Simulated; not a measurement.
# Mo2V2N2, a composed functional: a self-consistent calculation at fixed positions

Program: an electronic-structure code (development build), plane waves with its own PAW datasets. The cell is a known structure type with other elements put in, then strained and with its atoms displaced. It was generated, and needn't be a real material.

## Input

Lengths are in Å, energies in eV and positions fractional. Keys for the starting density, mixing and convergence are left out.

```yaml
crystal:
  lattice:
    - [2.951973, 0.065453, -0.005107]
    - [0.065453, 3.070724, -0.003416]
    - [-0.012929, -0.008649, 7.519925]
  atoms:
    - { symbol: Mo, position: [0.01616, 0.522599, 0.89939] }
    - { symbol: Mo, position: [0.5153, 0.989134, 0.10132] }
    - { symbol: V, position: [0.996457, 0.498237, 0.340981] }
    - { symbol: V, position: [0.49719, 0.996629, 0.650437] }
    - { symbol: "N", position: [0.011544, 0.500799, 0.618843] }
    - { symbol: "N", position: [0.489771, 0.005185, 0.378147] }
kpoints:
  mp_grid: { grid: [6, 6, 3], shift: [0.0, 0.0, 0.0] }
magnetization:
  spin_polarized: false
scf:
  occupations: { method: tetrahedron }
  lower_state_search: "off"
hamiltonian:
  pseudopotentials: { kind: paw }
  xc:
    exchange: { pbe: { weight: 1.0, kappa: 1.265, mu: 0.2264 } }
    correlation: pbesol
basis:
  ecutwfc: 420
```

## Result

- Free energy: -16567.9528 eV per cell, -2761.3255 eV per atom (its zero depends on the PAW datasets)
- Valence electrons: 64
- k-points at the start of the run: 56
- Spin: not polarised

Electrons near each atom are the smooth valence density's integral over a sphere (radii in Å: Mo 1.40, V 1.40, N 1.02). The spheres may overlap, only waves up to 11 Å⁻¹ are summed, and the values aren't ionic charges.

| Atom | Electrons |
|---|---|
| Mo 1 | 13.08 |
| Mo 2 | 13.13 |
| V 3 | 12.63 |
| V 4 | 12.64 |
| N 5 | 5.00 |
| N 6 | 5.02 |

Long-wave Fourier components of the smooth valence density, as its integral over the cell times exp(-iG·r), in electrons:

| h k l | d, Å | Re | Im |
|---|---|---|---|
| 0 0 1 | 7.520 | 0.09 | -0.47 |
| 0 0 2 | 3.760 | -0.86 | -0.40 |
| 0 1 0 | 3.068 | 0.06 | 1.68 |
| 1 0 0 | 2.950 | -0.01 | -0.47 |
| 0 1 -1 | 2.843 | 0.34 | 1.04 |
| 0 1 1 | 2.839 | -0.90 | 1.50 |
| 1 0 -1 | 2.749 | -0.78 | 0.63 |
| 1 0 1 | 2.743 | 1.42 | -0.08 |
| 0 0 3 | 2.507 | 13.4 | 1.26 |
| 0 1 -2 | 2.380 | 0.64 | 18.6 |
| 0 1 2 | 2.375 | 0.46 | -17.9 |
| 1 0 -2 | 2.325 | -1.31 | -17.8 |
| 1 0 2 | 2.317 | 0.25 | 17.6 |
| 1 1 0 | 2.174 | -27.2 | 0.99 |

This state isn't known to be the ground state.
